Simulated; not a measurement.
# TmI6, a composed functional: a self-consistent calculation at fixed positions

Program: an electronic-structure code (development build), plane waves with its own PAW datasets. The system is an isolated atom, molecule or cluster in a periodic box.

## Input

Lengths are in Å, energies in eV and positions fractional. Keys for the starting density, mixing and convergence are left out.

```yaml
crystal:
  lattice:
    - [15.521815, 0.0, 0.0]
    - [0.0, 15.521815, 0.0]
    - [0.0, 0.0, 15.521815]
  atoms:
    - { symbol: Tm, position: [0.5, 0.5, 0.5] }
    - { symbol: I, position: [0.703119539, 0.5, 0.5] }
    - { symbol: I, position: [0.5, 0.703119539, 0.5] }
    - { symbol: I, position: [0.296880461, 0.5, 0.5] }
    - { symbol: I, position: [0.5, 0.296880461, 0.5] }
    - { symbol: I, position: [0.5, 0.5, 0.703119539] }
    - { symbol: I, position: [0.5, 0.5, 0.296880461] }
kpoints:
  mp_grid: { grid: [1, 1, 1], shift: [0.0, 0.0, 0.0] }
magnetization:
  spin_polarized: false
scf:
  occupations: { method: fermi_dirac, width: 0.0156 }
  lower_state_search: "off"
hamiltonian:
  pseudopotentials: { kind: paw }
  xc: { exchange: b88, correlation: pbe }
basis:
  ecutwfc: 420
```

## Result

- Free energy: -58155.1543 eV per cell, -8307.8792 eV per atom (its zero depends on the PAW datasets)
- Energy extrapolated to zero smearing: -58155.0873 eV per cell
- Valence electrons: 125
- k-points at the start of the run: 1
- Spin: not polarised

Electrons near each atom are the smooth valence density's integral over a sphere (radii in Å: Tm 1.40, I 1.40). The spheres may overlap, only waves up to 11 Å⁻¹ are summed, and the values aren't ionic charges.

| Atom | Electrons |
|---|---|
| Tm 1 | 20.64 |
| I 2 | 14.99 |
| I 3 | 14.99 |
| I 4 | 14.99 |
| I 5 | 14.99 |
| I 6 | 14.99 |
| I 7 | 14.99 |

Long-wave Fourier components of the smooth valence density, as its integral over the cell times exp(-iG·r), in electrons:

| h k l | d, Å | Re | Im |
|---|---|---|---|
| 0 0 1 | 15.522 | -98.5 | 0.00 |
| 0 1 0 | 15.522 | -98.5 | 0.00 |
| 1 0 0 | 15.522 | -98.5 | 0.00 |
| 0 1 1 | 10.976 | 73.3 | 0.00 |
| 0 1 -1 | 10.976 | 73.3 | 0.00 |
| 1 0 1 | 10.976 | 73.3 | 0.00 |
| 1 0 -1 | 10.976 | 73.3 | 0.00 |
| 1 1 0 | 10.976 | 73.3 | 0.00 |
| 1 -1 0 | 10.976 | 73.3 | 0.00 |
| 1 1 1 | 8.961 | -49.3 | 0.00 |
| 1 1 -1 | 8.961 | -49.3 | 0.00 |
| 1 -1 1 | 8.961 | -49.3 | 0.00 |
| 1 -1 -1 | 8.961 | -49.3 | 0.00 |
| 0 0 2 | 7.761 | 57.4 | 0.00 |

This state isn't known to be the ground state.
